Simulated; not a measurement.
# Ba2MnBrO2, HSE06: a self-consistent calculation at fixed positions

Program: an electronic-structure code (development build), plane waves with its own PAW datasets. The cell is a known structure type with other elements put in, at an estimated volume. It was generated, and needn't be a real material.

## Input

Lengths are in Å, energies in eV and positions fractional. Keys for the starting density, mixing and convergence are left out.

```yaml
crystal:
  lattice:
    - [4.322865, 0.0, 0.0]
    - [-2.161433, 3.743716, 0.0]
    - [-2.161433, 1.247905, 9.901552]
  atoms:
    - { symbol: Ba, position: [0.7475, 0.2525, 0.2425] }
    - { symbol: Ba, position: [0.2525, 0.7475, 0.7575] }
    - { symbol: Mn, position: [0.5, 0.5, 0.5], spin: 4.5 }
    - { symbol: Br, position: [0.0, 0.0, 0.0] }
    - { symbol: O, position: [0.439, 0.561, 0.317] }
    - { symbol: O, position: [0.561, 0.439, 0.683] }
kpoints:
  mp_grid: { grid: [3, 3, 1], shift: [0, 0, 0] }
magnetization:
  spin_polarized: true
scf:
  occupations: { method: methfessel_paxton, width: 0.0423 }
hamiltonian:
  pseudopotentials: { kind: paw }
  xc: hse06
basis:
  ecutwfc: 420
```

## Result

The hybrid ran on the mesh above. Its free energy and density were then corrected to a 5×5×2 mesh, by adding the change that a PBE run showed between the two meshes.

- Free energy: -19734.4918 eV per cell, -3289.0820 eV per atom (its zero depends on the PAW datasets)
- Valence electrons: 54
- k-points at the start of the run: 4
- Spin: collinear
- Total spin moment of the cell: about 4.0 μB

Electrons near each atom are the smooth valence density's integral over a sphere (radii in Å: Ba 1.40, Mn 1.40, Br 1.40, O 0.95). The spheres may overlap, only waves up to 11 Å⁻¹ are summed, and the values aren't ionic charges. The spin moments are the program's own, from other spheres that don't overlap.

| Atom | Electrons | Spin moment, μB |
|---|---|---|
| Ba 1 | 7.38 | -0.01 |
| Ba 2 | 7.38 | -0.01 |
| Mn 3 | 14.83 | 3.40 |
| Br 4 | 6.14 | 0.00 |
| O 5 | 5.74 | 0.02 |
| O 6 | 5.74 | 0.02 |

Long-wave Fourier components of the smooth valence density, as its integral over the cell times exp(-iG·r), in electrons:

| h k l | d, Å | Re | Im |
|---|---|---|---|
| 0 0 1 | 9.902 | -11.9 | 0.00 |
| 0 0 2 | 4.951 | -2.22 | 0.00 |
| 0 1 0 | 3.714 | -17.2 | 0.00 |
| 1 0 0 | 3.714 | -17.2 | 0.00 |
| 1 -1 -1 | 3.714 | -17.3 | 0.00 |
| 0 1 1 | 3.630 | 13.3 | 0.00 |
| 1 -1 0 | 3.630 | 13.3 | 0.00 |
| 1 0 -1 | 3.630 | 13.3 | 0.00 |
| 0 1 -1 | 3.343 | 23.0 | 0.00 |
| 1 -1 -2 | 3.343 | 23.0 | 0.00 |
| 1 0 1 | 3.343 | 23.0 | 0.00 |
| 0 0 3 | 3.300 | 0.65 | 0.00 |
| 0 1 2 | 3.167 | -4.69 | 0.00 |
| 1 -1 1 | 3.167 | -4.74 | 0.00 |

This state isn't known to be the ground state.
